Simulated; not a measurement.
# Ti3Tl, a composed functional: a self-consistent calculation at fixed positions

Program: an electronic-structure code (development build), plane waves with its own PAW datasets. The cell is a known structure type with other elements put in, at an estimated volume. It was generated, and needn't be a real material.

## Input

Lengths are in Å, energies in eV and positions fractional. Keys for the starting density, mixing and convergence are left out.

```yaml
crystal:
  lattice:
    - [4.364977, 0.0, 0.0]
    - [0.0, 4.364977, 0.0]
    - [0.0, 0.0, 4.117903]
  atoms:
    - { symbol: Ti, position: [0.0, 0.5, 0.5] }
    - { symbol: Ti, position: [0.5, 0.0, 0.5] }
    - { symbol: Tl, position: [0.0, 0.0, 0.0] }
    - { symbol: Ti, position: [0.5, 0.5, 0.0] }
kpoints:
  mp_grid: { grid: [4, 4, 5], shift: [0.5, 0.5, 0.5] }
magnetization:
  spin_polarized: false
scf:
  occupations: { method: methfessel_paxton, width: 0.0913 }
  lower_state_search: "off"
hamiltonian:
  pseudopotentials: { kind: paw }
  xc: { exchange: slater, correlation: pbe }
basis:
  ecutwfc: 420
```

## Result

- Free energy: -18332.8575 eV per cell, -4583.2144 eV per atom (its zero depends on the PAW datasets)
- Energy extrapolated to zero smearing: -18332.8566 eV per cell
- Valence electrons: 49
- k-points at the start of the run: 9
- Spin: not polarised

Electrons near each atom are the smooth valence density's integral over a sphere (radii in Å: Ti 1.40, Tl 1.40). The spheres may overlap, only waves up to 11 Å⁻¹ are summed, and the values aren't ionic charges.

| Atom | Electrons |
|---|---|
| Ti 1 | 10.73 |
| Ti 2 | 10.73 |
| Tl 3 | 11.52 |
| Ti 4 | 10.73 |

Long-wave Fourier components of the smooth valence density, as its integral over the cell times exp(-iG·r), in electrons:

| h k l | d, Å | Re | Im |
|---|---|---|---|
| 0 1 0 | 4.365 | 0.16 | 0.00 |
| 1 0 0 | 4.365 | 0.16 | 0.00 |
| 0 0 1 | 4.118 | 0.07 | 0.00 |
| 1 1 0 | 3.087 | -0.22 | 0.00 |
| 1 -1 0 | 3.087 | -0.22 | 0.00 |
| 0 1 1 | 2.995 | -0.27 | 0.00 |
| 0 1 -1 | 2.995 | -0.27 | 0.00 |
| 1 0 1 | 2.995 | -0.27 | 0.00 |
| 1 0 -1 | 2.995 | -0.27 | 0.00 |
| 1 1 1 | 2.470 | 23.5 | 0.00 |
| 1 1 -1 | 2.470 | 23.5 | 0.00 |
| 1 -1 1 | 2.470 | 23.5 | 0.00 |
| 1 -1 -1 | 2.470 | 23.5 | 0.00 |
| 0 2 0 | 2.183 | 20.3 | 0.00 |

This state isn't known to be the ground state.
